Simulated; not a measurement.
# BaTiO3, a composed functional: a self-consistent calculation at fixed positions

Program: an electronic-structure code (development build), plane waves with its own PAW datasets. The cell is a known structure type with other elements put in, then strained and with its atoms displaced. It was generated, and needn't be a real material.

## Input

Lengths are in Å, energies in eV and positions fractional. Keys for the starting density, mixing and convergence are left out.

```yaml
crystal:
  lattice:
    - [4.149544, 0.128183, -0.022451]
    - [0.128183, 4.182239, 0.045632]
    - [-0.022451, 0.045632, 4.043144]
  atoms:
    - { symbol: Ba, position: [0.009938, 0.013743, 0.968062] }
    - { symbol: Ti, position: [0.502488, 0.476803, 0.53158], spin: 1.0 }
    - { symbol: O, position: [0.036966, 0.491786, 0.482283] }
    - { symbol: O, position: [0.478403, 0.019763, 0.530319] }
    - { symbol: O, position: [0.502471, 0.527614, 0.997839] }
kpoints:
  mp_grid: { grid: [3, 3, 3], shift: [0, 0, 0] }
magnetization:
  spin_polarized: true
scf:
  occupations: { method: fermi_dirac }
hamiltonian:
  pseudopotentials: { kind: paw }
  xc:
    exchange: pbe
    correlation: pbe
    exx: { coeff: 0.307, omega: 0.166 }
basis:
  ecutwfc: 420
```

## Result

The hybrid ran on the mesh above. Its free energy and density were then corrected to a 4×4×5 mesh, by adding the change that a PBE run showed between the two meshes.

- Free energy: -10163.7662 eV per cell, -2032.7532 eV per atom (its zero depends on the PAW datasets)
- Valence electrons: 40
- k-points at the start of the run: 14
- Spin: collinear, with every site's spin moment under 0.01 μB

Electrons near each atom are the smooth valence density's integral over a sphere (radii in Å: Ba 1.40, Ti 1.40, O 0.95). The spheres may overlap, only waves up to 11 Å⁻¹ are summed, and the values aren't ionic charges.

| Atom | Electrons |
|---|---|
| Ba 1 | 7.38 |
| Ti 2 | 11.40 |
| O 3 | 5.71 |
| O 4 | 5.71 |
| O 5 | 5.72 |

Long-wave Fourier components of the smooth valence density, as its integral over the cell times exp(-iG·r), in electrons:

| h k l | d, Å | Re | Im |
|---|---|---|---|
| 0 1 0 | 4.176 | -8.39 | -1.78 |
| 1 0 0 | 4.143 | -8.59 | -2.10 |
| 0 0 1 | 4.042 | -8.30 | 3.26 |
| 1 1 0 | 3.036 | 5.87 | 0.39 |
| 0 1 1 | 2.938 | 5.91 | 2.86 |
| 1 0 -1 | 2.911 | 5.45 | 3.55 |
| 1 0 1 | 2.876 | 5.37 | -0.71 |
| 0 1 -1 | 2.872 | 5.08 | 1.73 |
| 1 -1 0 | 2.854 | 5.66 | -0.22 |
| 1 1 1 | 2.437 | 7.70 | -1.15 |
| 1 1 -1 | 2.419 | 7.59 | -3.78 |
| 1 -1 -1 | 2.358 | 6.67 | 0.17 |
| 1 -1 1 | 2.306 | 7.29 | 2.63 |
| 0 2 0 | 2.088 | 15.3 | -0.35 |

This state isn't known to be the ground state.
